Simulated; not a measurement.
# I2Ag2O8H2Zn, a composed functional: a self-consistent calculation at fixed positions

Program: an electronic-structure code (development build), plane waves with its own PAW datasets. The cell is a crystal's, with a point defect. It was generated, and needn't be a real material.

## Input

Lengths are in Å, energies in eV and positions fractional. Keys for the starting density, mixing and convergence are left out.

```yaml
crystal:
  lattice:
    - [4.864425, 0.040567, 0.008859]
    - [2.383466, -5.932086, 0.022929]
    - [-0.009808, 0.020858, -6.726068]
  atoms:
    - { symbol: I, position: [0.774032, 0.378562, 0.651509] }
    - { symbol: I, position: [0.156802, 0.609578, 0.139035] }
    - { symbol: Ag, position: [0.46563, 0.002896, 0.90732] }
    - { symbol: Ag, position: [0.470685, 0.996583, 0.388616] }
    - { symbol: O, position: [0.705205, 0.114128, 0.647252] }
    - { symbol: O, position: [0.819237, 0.882751, 0.144225] }
    - { symbol: O, position: [0.042955, 0.302166, 0.424328] }
    - { symbol: O, position: [0.34841, 0.69255, 0.926477] }
    - { symbol: O, position: [0.570546, 0.317338, 0.431251] }
    - { symbol: O, position: [0.894595, 0.683596, 0.93336] }
    - { symbol: O, position: [0.212067, 0.173445, 0.152135] }
    - { symbol: O, position: [0.383304, 0.825733, 0.649273] }
    - { symbol: H, position: [0.032048, 0.333913, 0.149044] }
    - { symbol: H, position: [0.354435, 0.671111, 0.635375] }
    - { symbol: Zn, position: [0.728577, 0.284046, 0.034655] }
kpoints:
  mp_grid: { grid: [4, 3, 3], shift: [0.0, 0.0, 0.5] }
magnetization:
  spin_polarized: false
scf:
  occupations: { method: fermi_dirac }
  lower_state_search: "off"
hamiltonian:
  pseudopotentials: { kind: paw }
  xc: { exchange: { slater: 0.6, pbe: 0.4 }, correlation: pbe }
total_charge: 1
basis:
  ecutwfc: 420
```

## Result

- Free energy: -37434.9881 eV per cell, -2495.6659 eV per atom (its zero depends on the PAW datasets)
- Energy extrapolated to zero smearing: -37434.8779 eV per cell
- Valence electrons: 133
- k-points at the start of the run: 19
- Spin: not polarised

Electrons near each atom are the smooth valence density's integral over a sphere (radii in Å: I 1.40, Ag 1.40, O 0.95, H 0.66, Zn 1.40). The spheres may overlap, only waves up to 11 Å⁻¹ are summed, and the values aren't ionic charges.

| Atom | Electrons |
|---|---|
| I 1 | 15.65 |
| I 2 | 15.76 |
| Ag 3 | 18.09 |
| Ag 4 | 18.02 |
| O 5 | 5.60 |
| O 6 | 5.57 |
| O 7 | 5.52 |
| O 8 | 5.57 |
| O 9 | 5.55 |
| O 10 | 5.62 |
| O 11 | 5.65 |
| O 12 | 5.62 |
| H 13 | 0.88 |
| H 14 | 0.86 |
| Zn 15 | 11.03 |

Long-wave Fourier components of the smooth valence density, as its integral over the cell times exp(-iG·r), in electrons:

| h k l | d, Å | Re | Im |
|---|---|---|---|
| 0 0 1 | 6.726 | 12.7 | -3.39 |
| 0 1 0 | 5.952 | 14.5 | -11.1 |
| 1 0 0 | 4.529 | -23.0 | 5.87 |
| 1 1 0 | 4.477 | -12.0 | -4.03 |
| 0 1 -1 | 4.471 | -2.33 | 16.7 |
| 0 1 1 | 4.443 | -1.95 | 15.0 |
| 1 0 -1 | 3.758 | 22.4 | 2.65 |
| 1 0 1 | 3.755 | -7.93 | -15.9 |
| 1 1 -1 | 3.736 | -17.5 | 3.15 |
| 1 1 1 | 3.717 | 14.7 | 26.2 |
| 0 0 2 | 3.363 | 16.4 | -3.07 |
| 1 -1 0 | 3.100 | -52.3 | -6.18 |
| 1 2 0 | 3.050 | -46.1 | -13.3 |
| 0 2 0 | 2.976 | 2.73 | 3.61 |

This state isn't known to be the ground state.
